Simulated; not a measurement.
# Tl2BrP, a composed functional: a self-consistent calculation at fixed positions

Program: an electronic-structure code (development build), plane waves with its own PAW datasets. The cell is a known structure type with other elements put in, at an estimated volume. It was generated, and needn't be a real material.

## Input

Lengths are in Å, energies in eV and positions fractional. Keys for the starting density, mixing and convergence are left out.

```yaml
crystal:
  lattice:
    - [2.175946, 3.768848, 0.0]
    - [-2.175946, 3.768848, 0.0]
    - [0.0, -2.512565, 7.244883]
  atoms:
    - { symbol: Tl, position: [0.23728, 0.23728, 0.71184] }
    - { symbol: Tl, position: [0.76272, 0.76272, 0.28816] }
    - { symbol: Br, position: [0.0, 0.0, 0.0] }
    - { symbol: P, position: [0.5, 0.5, 0.5] }
kpoints:
  mp_grid: { grid: [5, 5, 3], shift: [0.0, 0.0, 0.5] }
magnetization:
  spin_polarized: false
scf:
  occupations: { method: methfessel_paxton, width: 0.0213 }
  lower_state_search: "off"
hamiltonian:
  pseudopotentials: { kind: paw }
  xc: { exchange: pbe, correlation: pbe }
basis:
  ecutwfc: 420
```

## Result

- Free energy: -26427.5163 eV per cell, -6606.8791 eV per atom (its zero depends on the PAW datasets)
- Energy extrapolated to zero smearing: -26427.5163 eV per cell
- Valence electrons: 38
- k-points at the start of the run: 24
- Spin: not polarised

Electrons near each atom are the smooth valence density's integral over a sphere (radii in Å: Tl 1.40, Br 1.40, P 1.39). The spheres may overlap, only waves up to 11 Å⁻¹ are summed, and the values aren't ionic charges.

| Atom | Electrons |
|---|---|
| Tl 1 | 11.16 |
| Tl 2 | 11.16 |
| Br 3 | 6.01 |
| P 4 | 4.18 |

Long-wave Fourier components of the smooth valence density, as its integral over the cell times exp(-iG·r), in electrons:

| h k l | d, Å | Re | Im |
|---|---|---|---|
| 0 0 1 | 7.245 | -3.62 | 0.00 |
| 1 0 0 | 3.713 | 2.72 | 0.00 |
| 0 1 0 | 3.713 | 2.72 | 0.00 |
| 1 1 -1 | 3.713 | 2.71 | 0.00 |
| 0 0 2 | 3.622 | -8.24 | 0.00 |
| 1 0 -1 | 3.561 | -9.78 | 0.00 |
| 0 1 -1 | 3.561 | -9.78 | 0.00 |
| 1 1 0 | 3.561 | -9.80 | 0.00 |
| 1 0 1 | 3.097 | 18.4 | 0.00 |
| 0 1 1 | 3.097 | 18.4 | 0.00 |
| 1 1 -2 | 3.097 | 18.4 | 0.00 |
| 0 1 -2 | 2.848 | 6.14 | 0.00 |
| 1 0 -2 | 2.848 | 6.14 | 0.00 |
| 1 1 1 | 2.848 | 6.15 | 0.00 |

This state isn't known to be the ground state.
